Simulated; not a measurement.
# LiBC4N4, PBEsol: a self-consistent calculation at fixed positions

Program: an electronic-structure code (development build), plane waves with its own PAW datasets. The cell is a slab in vacuum. It was generated, and needn't be a real material.

## Input

Lengths are in Å, energies in eV and positions fractional. Keys for the starting density, mixing and convergence are left out.

```yaml
crystal:
  lattice:
    - [5.434365, 0.0, 0.0]
    - [-0.069757, 7.80908, 0.0]
    - [0.0, 0.0, 19.71236236]
  atoms:
    - { symbol: Li, position: [0.497746, 0.4207, 0.43434059] }
    - { symbol: B, position: [0.997876, 0.920643, 0.43654226] }
    - { symbol: C, position: [0.836429, 0.75264, 0.4358801] }
    - { symbol: C, position: [0.174629, 0.915002, 0.49888905] }
    - { symbol: C, position: [0.164445, 0.416212, 0.56879851] }
    - { symbol: C, position: [0.838068, 0.088223, 0.43283051] }
    - { symbol: "N", position: [0.69979, 0.631151, 0.43120149] }
    - { symbol: "N", position: [0.294349, 0.908322, 0.54888359] }
    - { symbol: "N", position: [0.296362, 0.414767, 0.51966171] }
    - { symbol: "N", position: [0.707663, 0.198338, 0.43183851] }
kpoints:
  mp_grid: { grid: [4, 3, 1], shift: [0.5, 0.0, 0.0] }
magnetization:
  spin_polarized: false
scf:
  occupations: { method: cold, width: 0.0371 }
  lower_state_search: "off"
hamiltonian:
  pseudopotentials: { kind: paw }
  xc: pbesol
efield:
  axis: 3
  dipole_correction: true
  amplitude: -0.237
basis:
  ecutwfc: 420
```

## Result

- Free energy: -2850.3502 eV per cell, -285.0350 eV per atom (its zero depends on the PAW datasets)
- Energy extrapolated to zero smearing: -2850.3502 eV per cell
- Valence electrons: 42
- k-points at the start of the run: 6
- Spin: not polarised

Electrons near each atom are the smooth valence density's integral over a sphere (radii in Å: Li 1.40, B 1.15, C 1.06, N 1.02). The spheres may overlap, only waves up to 11 Å⁻¹ are summed, and the values aren't ionic charges.

| Atom | Electrons |
|---|---|
| Li 1 | 3.06 |
| B 2 | 3.47 |
| C 3 | 4.56 |
| C 4 | 4.68 |
| C 5 | 4.23 |
| C 6 | 4.89 |
| N 7 | 5.15 |
| N 8 | 5.10 |
| N 9 | 5.19 |
| N 10 | 5.36 |

Long-wave Fourier components of the smooth valence density, as its integral over the cell times exp(-iG·r), in electrons:

| h k l | d, Å | Re | Im |
|---|---|---|---|
| 0 0 1 | 19.712 | -38.8 | -5.58 |
| 0 0 2 | 9.856 | 30.1 | 9.65 |
| 0 1 0 | 7.809 | 1.09 | 0.76 |
| 0 1 1 | 7.260 | -0.58 | -1.94 |
| 0 1 -1 | 7.260 | -1.60 | 0.40 |
| 0 0 3 | 6.571 | -18.2 | -11.2 |
| 0 1 2 | 6.121 | 0.23 | 2.75 |
| 0 1 -2 | 6.121 | 1.92 | -1.17 |
| 1 0 0 | 5.434 | 1.36 | -0.17 |
| 1 0 1 | 5.239 | 7.61 | 0.91 |
| 1 0 -1 | 5.239 | -9.99 | 0.97 |
| 0 1 3 | 5.028 | -0.12 | -2.97 |
| 0 1 -3 | 5.028 | -1.95 | 1.37 |
| 0 0 4 | 4.928 | 5.99 | 10.1 |

This state isn't known to be the ground state.
